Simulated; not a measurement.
# S2O4Sm4, PBE: a self-consistent calculation at fixed positions

Program: an electronic-structure code (development build), plane waves with its own PAW datasets. The cell is strained, with displaced atoms. It was generated, and needn't be a real material.

## Input

Lengths are in Å, energies in eV and positions fractional. Keys for the starting density, mixing and convergence are left out.

```yaml
crystal:
  lattice:
    - [5.98753, 3.335565, 0.017359]
    - [-2.06408, 3.453755, 0.022389]
    - [-0.004339, 0.042096, 6.869852]
  atoms:
    - { symbol: S, position: [0.003536, 0.046521, 0.973362] }
    - { symbol: S, position: [0.526959, 0.520418, 0.01672] }
    - { symbol: O, position: [0.161533, 0.482224, 0.646881] }
    - { symbol: O, position: [0.649517, 0.033101, 0.64485] }
    - { symbol: O, position: [0.355295, 0.026427, 0.341157] }
    - { symbol: O, position: [0.856441, 0.522483, 0.375412] }
    - { symbol: Sm, position: [0.148471, 0.529203, 0.292974], spin: 5.0 }
    - { symbol: Sm, position: [0.645531, 0.021035, 0.315563], spin: 5.0 }
    - { symbol: Sm, position: [0.312577, 0.017535, 0.690864], spin: 5.0 }
    - { symbol: Sm, position: [0.81833, 0.505627, 0.70643], spin: 5.0 }
kpoints:
  mp_grid: { grid: [3, 5, 3], shift: [0.5, 0.5, 0.5] }
magnetization:
  spin_polarized: true
scf:
  occupations: { method: cold, width: 0.03 }
hamiltonian:
  pseudopotentials: { kind: paw }
  xc: pbe
total_charge: 2
basis:
  ecutwfc: 420
```

## Result

- Free energy: -37086.4841 eV per cell, -3708.6484 eV per atom (its zero depends on the PAW datasets)
- Energy extrapolated to zero smearing: -37086.4845 eV per cell
- Valence electrons: 98
- k-points at the start of the run: 23
- Spin: collinear
- Total spin moment of the cell: about 18.0 μB

Electrons near each atom are the smooth valence density's integral over a sphere (radii in Å: S 1.32, O 0.95, Sm 1.40). The spheres may overlap, only waves up to 11 Å⁻¹ are summed, and the values aren't ionic charges. The spin moments are the program's own, from other spheres that don't overlap.

| Atom | Electrons | Spin moment, μB |
|---|---|---|
| S 1 | 5.09 | -0.58 |
| S 2 | 5.04 | -0.66 |
| O 3 | 5.62 | -0.23 |
| O 4 | 5.63 | -0.21 |
| O 5 | 5.67 | -0.20 |
| O 6 | 5.66 | -0.20 |
| Sm 7 | 13.64 | 4.81 |
| Sm 8 | 13.78 | 4.66 |
| Sm 9 | 13.63 | 4.84 |
| Sm 10 | 13.61 | 4.85 |

Long-wave Fourier components of the smooth valence density, as its integral over the cell times exp(-iG·r), in electrons:

| h k l | d, Å | Re | Im |
|---|---|---|---|
| 0 0 1 | 6.870 | -21.7 | 0.77 |
| 1 0 0 | 6.851 | 0.00 | 0.17 |
| 1 0 1 | 4.864 | 0.00 | 1.66 |
| 1 0 -1 | 4.838 | 2.06 | -1.89 |
| 0 1 0 | 4.021 | -0.20 | -2.70 |
| 1 -1 0 | 3.515 | -25.2 | -5.02 |
| 0 1 1 | 3.488 | 0.95 | 0.93 |
| 0 1 -1 | 3.454 | -3.96 | 0.58 |
| 0 0 2 | 3.435 | -28.7 | 0.78 |
| 2 0 0 | 3.425 | -18.4 | -5.17 |
| 1 1 0 | 3.423 | -24.3 | -0.33 |
| 1 -1 -1 | 3.138 | 2.43 | -3.45 |
| 1 -1 1 | 3.120 | 33.3 | 8.28 |
| 1 1 1 | 3.079 | 36.3 | -1.11 |

This state isn't known to be the ground state. An open f shell has many self-consistent states, and a run often ends in a higher one.
